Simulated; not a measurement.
# SH2, PBEsol: a self-consistent calculation at fixed positions

Program: an electronic-structure code (development build), plane waves with its own PAW datasets. The system is an isolated atom, molecule or cluster in a periodic box.

## Input

Lengths are in Å, energies in eV and positions fractional. Keys for the starting density, mixing and convergence are left out.

```yaml
crystal:
  lattice:
    - [9.774495, 0.0, 0.0]
    - [0.0, 9.157506, 0.0]
    - [0.0, 0.0, 8.861808]
  atoms:
    - { symbol: S, position: [0.46009354, 0.43644942, 0.47476044] }
    - { symbol: H, position: [0.407583506, 0.564955453, 0.550439034] }
    - { symbol: H, position: [0.592416494, 0.435044547, 0.449560966] }
kpoints:
  mp_grid: { grid: [1, 1, 1], shift: [0.0, 0.0, 0.0] }
magnetization:
  spin_polarized: false
scf:
  occupations: { method: gaussian, width: 0.0138 }
  lower_state_search: "off"
hamiltonian:
  pseudopotentials: { kind: paw }
  xc: pbesol
basis:
  ecutwfc: 420
```

## Result

- Free energy: -915.8740 eV per cell, -305.2913 eV per atom (its zero depends on the PAW datasets)
- Energy extrapolated to zero smearing: -915.8740 eV per cell
- Valence electrons: 8
- k-points at the start of the run: 1
- Spin: not polarised

Electrons near each atom are the smooth valence density's integral over a sphere (radii in Å: S 1.32, H 0.66). The spheres may overlap, only waves up to 11 Å⁻¹ are summed, and the values aren't ionic charges.

| Atom | Electrons |
|---|---|
| S 1 | 5.56 |
| H 2 | 0.64 |
| H 3 | 0.77 |

Long-wave Fourier components of the smooth valence density, as its integral over the cell times exp(-iG·r), in electrons:

| h k l | d, Å | Re | Im |
|---|---|---|---|
| 1 0 0 | 9.774 | -7.01 | -1.44 |
| 0 1 0 | 9.158 | -6.76 | -2.22 |
| 0 0 1 | 8.862 | -7.10 | -0.89 |
| 1 1 0 | 6.683 | 5.72 | 3.17 |
| 1 -1 0 | 6.683 | 6.14 | -0.79 |
| 1 0 1 | 6.565 | 6.23 | 2.05 |
| 1 0 -1 | 6.565 | 6.22 | 0.48 |
| 0 1 1 | 6.368 | 5.58 | 2.74 |
| 0 1 -1 | 6.368 | 6.44 | 1.20 |
| 1 1 1 | 5.336 | -4.74 | -3.41 |
| 1 1 -1 | 5.336 | -5.45 | -2.20 |
| 1 -1 1 | 5.336 | -5.84 | -0.04 |
| 1 -1 -1 | 5.336 | -5.06 | 1.47 |
| 2 0 0 | 4.887 | 4.63 | 2.19 |

This state isn't known to be the ground state.
